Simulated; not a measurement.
# CaSb, a composed functional: a self-consistent calculation at fixed positions

Program: an electronic-structure code (development build), plane waves with its own PAW datasets. The cell is a known structure type with other elements put in, at an estimated volume, with no exact symmetry. It was generated, and needn't be a real material.

## Input

Lengths are in Å, energies in eV and positions fractional. Keys for the starting density, mixing and convergence are left out.

```yaml
crystal:
  lattice:
    - [3.52685116, 0.00063708, 0.00118974]
    - [0.00063708, 3.5262181, 0.00233226]
    - [0.00118974, 0.00233226, 3.52390493]
  atoms:
    - { symbol: Ca, position: [0.066605, 0.006795, 0.003746] }
    - { symbol: Sb, position: [0.510173, 0.534842, 0.479717] }
kpoints:
  mp_grid: { grid: [5, 5, 5], shift: [0.0, 0.0, 0.0] }
magnetization:
  spin_polarized: false
scf:
  occupations: { method: fermi_dirac }
  lower_state_search: "off"
hamiltonian:
  pseudopotentials: { kind: paw }
  xc: { exchange: { pbe: 0.71, rpw86: 0.29 }, correlation: lda }
basis:
  ecutwfc: 420
```

## Result

- Free energy: -8401.0005 eV per cell, -4200.5003 eV per atom (its zero depends on the PAW datasets)
- Energy extrapolated to zero smearing: -8400.9860 eV per cell
- Valence electrons: 25
- k-points at the start of the run: 63
- Spin: not polarised

Electrons near each atom are the smooth valence density's integral over a sphere (radii in Å: Ca 1.40, Sb 1.40). The spheres may overlap, only waves up to 11 Å⁻¹ are summed, and the values aren't ionic charges.

| Atom | Electrons |
|---|---|
| Ca 1 | 8.73 |
| Sb 2 | 13.44 |

Long-wave Fourier components of the smooth valence density, as its integral over the cell times exp(-iG·r), in electrons:

| h k l | d, Å | Re | Im |
|---|---|---|---|
| 1 0 0 | 3.527 | -4.31 | -1.98 |
| 0 1 0 | 3.526 | -3.53 | 1.95 |
| 0 0 1 | 3.524 | -3.69 | -1.46 |
| 0 1 1 | 2.494 | 12.2 | -1.00 |
| 1 1 0 | 2.494 | 11.5 | -4.21 |
| 1 0 1 | 2.494 | 11.8 | -1.56 |
| 1 -1 0 | 2.493 | 11.8 | -0.58 |
| 1 0 -1 | 2.492 | 11.8 | -3.25 |
| 0 1 -1 | 2.491 | 11.8 | -2.64 |
| 1 1 1 | 2.037 | -2.50 | -0.83 |
| 1 -1 -1 | 2.036 | -2.36 | -1.45 |
| 1 -1 1 | 2.035 | -2.19 | -3.09 |
| 1 1 -1 | 2.034 | -2.00 | 0.76 |
| 2 0 0 | 1.763 | 6.81 | -2.76 |

This state isn't known to be the ground state.
